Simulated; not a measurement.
# Li4Te2MgN2Be2, RPBE: a self-consistent calculation at fixed positions

Program: an electronic-structure code (development build), plane waves with its own PAW datasets. The cell is a stack of two films. It was generated, and needn't be a real material.

## Input

Lengths are in Å, energies in eV and positions fractional. Keys for the starting density, mixing and convergence are left out.

```yaml
crystal:
  lattice:
    - [3.822319, 0.013968, 0.000409]
    - [1.923254, 3.279503, -0.013895]
    - [0.001614, -0.064213, 14.886591]
  atoms:
    - { symbol: Li, position: [0.494453, 0.397969, 0.280939] }
    - { symbol: Li, position: [0.81178, 0.736747, 0.653019] }
    - { symbol: Li, position: [0.824514, 0.734568, 0.092423] }
    - { symbol: Li, position: [0.153094, 0.069619, 0.461208] }
    - { symbol: Te, position: [0.141637, 0.075515, 0.187635] }
    - { symbol: Te, position: [0.490905, 0.388443, 0.560881] }
    - { symbol: Mg, position: [0.05845, 0.499384, 0.881268] }
    - { symbol: "N", position: [0.373491, 0.838261, 0.940368] }
    - { symbol: "N", position: [0.720218, 0.164966, 0.82547] }
    - { symbol: Be, position: [0.37984, 0.846971, 0.801376] }
    - { symbol: Be, position: [0.720262, 0.183791, 0.960618] }
kpoints:
  mp_grid: { grid: [6, 6, 2], shift: [0.0, 0.0, 0.0] }
magnetization:
  spin_polarized: false
scf:
  occupations: { method: gaussian, width: 0.0347 }
  lower_state_search: "off"
hamiltonian:
  pseudopotentials: { kind: paw }
  xc: rpbe
basis:
  ecutwfc: 420
```

## Result

- Free energy: -17685.3197 eV per cell, -1607.7563 eV per atom (its zero depends on the PAW datasets)
- Energy extrapolated to zero smearing: -17685.3189 eV per cell
- Valence electrons: 68
- k-points at the start of the run: 40
- Spin: not polarised

Electrons near each atom are the smooth valence density's integral over a sphere (radii in Å: Li 1.40, Te 1.40, Mg 1.40, N 1.02, Be 1.31). The spheres may overlap, only waves up to 11 Å⁻¹ are summed, and the values aren't ionic charges.

| Atom | Electrons |
|---|---|
| Li 1 | 2.80 |
| Li 2 | 2.85 |
| Li 3 | 2.85 |
| Li 4 | 2.71 |
| Te 5 | 14.28 |
| Te 6 | 14.27 |
| Mg 7 | 9.26 |
| N 8 | 4.65 |
| N 9 | 4.66 |
| Be 10 | 1.62 |
| Be 11 | 1.70 |

Long-wave Fourier components of the smooth valence density, as its integral over the cell times exp(-iG·r), in electrons:

| h k l | d, Å | Re | Im |
|---|---|---|---|
| 0 0 1 | 14.886 | 5.32 | 3.72 |
| 0 0 2 | 7.443 | 1.79 | -5.20 |
| 0 0 3 | 4.962 | -23.9 | 25.9 |
| 0 0 4 | 3.721 | -7.79 | 1.42 |
| 1 1 0 | 3.311 | 5.12 | -1.17 |
| 1 0 0 | 3.290 | 0.06 | -8.07 |
| 0 1 0 | 3.272 | -1.80 | -9.45 |
| 1 1 -1 | 3.235 | 3.76 | -5.66 |
| 1 1 1 | 3.229 | -22.7 | -11.4 |
| 1 0 1 | 3.216 | 5.15 | -8.04 |
| 1 0 -1 | 3.209 | 21.5 | 2.33 |
| 0 1 -1 | 3.202 | 8.86 | 19.0 |
| 0 1 1 | 3.190 | 4.44 | -5.36 |
| 1 1 -2 | 3.030 | 3.70 | 11.5 |

This state isn't known to be the ground state.
